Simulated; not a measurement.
# Yb2P2As2, r2SCAN: a self-consistent calculation at fixed positions

Program: an electronic-structure code (development build), plane waves with its own PAW datasets. The cell is a known structure type with other elements put in, at an estimated volume. It was generated, and needn't be a real material.

## Input

Lengths are in Å, energies in eV and positions fractional. Keys for the starting density, mixing and convergence are left out.

```yaml
crystal:
  lattice:
    - [0.0, 0.0, 4.845483]
    - [3.479582, 0.0, 0.0]
    - [1.739791, 6.196309, -2.422742]
  atoms:
    - { symbol: Yb, position: [0.6188, 0.8812, 0.2376] }
    - { symbol: Yb, position: [0.3812, 0.1188, 0.7624] }
    - { symbol: P, position: [0.221, 0.5, 0.0] }
    - { symbol: P, position: [0.779, 0.5, 0.0] }
    - { symbol: As, position: [0.211, 0.789, 0.422] }
    - { symbol: As, position: [0.789, 0.211, 0.578] }
kpoints:
  mp_grid: { grid: [4, 5, 3], shift: [0.0, 0.5, 0.5] }
magnetization:
  spin_polarized: false
scf:
  occupations: { method: gaussian, width: 0.0258 }
  lower_state_search: "off"
hamiltonian:
  pseudopotentials: { kind: paw }
  xc: r2scan
basis:
  ecutwfc: 500
```

## Result

- Free energy: -38860.1944 eV per cell, -6476.6991 eV per atom (its zero depends on the PAW datasets)
- Energy extrapolated to zero smearing: -38860.1931 eV per cell
- Valence electrons: 88
- k-points at the start of the run: 31
- Spin: not polarised

Electrons near each atom are the smooth valence density's integral over a sphere (radii in Å: Yb 1.40, P 1.39, As 1.40). The spheres may overlap, only waves up to 11 Å⁻¹ are summed, and the values aren't ionic charges.

| Atom | Electrons |
|---|---|
| Yb 1 | 22.52 |
| Yb 2 | 22.52 |
| P 3 | 4.92 |
| P 4 | 4.92 |
| As 5 | 14.12 |
| As 6 | 14.12 |

Long-wave Fourier components of the smooth valence density, as its integral over the cell times exp(-iG·r), in electrons:

| h k l | d, Å | Re | Im |
|---|---|---|---|
| 0 0 1 | 6.196 | -12.4 | 0.00 |
| 1 0 0 | 4.513 | -22.0 | 0.00 |
| 1 0 -1 | 4.513 | -22.0 | 0.00 |
| 0 1 0 | 3.350 | 26.4 | 0.00 |
| 0 1 1 | 3.350 | 26.5 | 0.00 |
| 1 0 1 | 3.144 | 7.75 | 0.00 |
| 1 0 -2 | 3.144 | 7.75 | 0.00 |
| 0 0 2 | 3.098 | -17.8 | 0.00 |
| 1 1 0 | 2.826 | -12.8 | 0.00 |
| 1 -1 -1 | 2.826 | -12.8 | 0.00 |
| 0 1 2 | 2.661 | -33.8 | 0.00 |
| 0 1 -1 | 2.661 | -33.8 | 0.00 |
| 1 1 1 | 2.571 | -18.6 | 0.00 |
| 1 1 -1 | 2.571 | -18.6 | 0.00 |

This state isn't known to be the ground state.
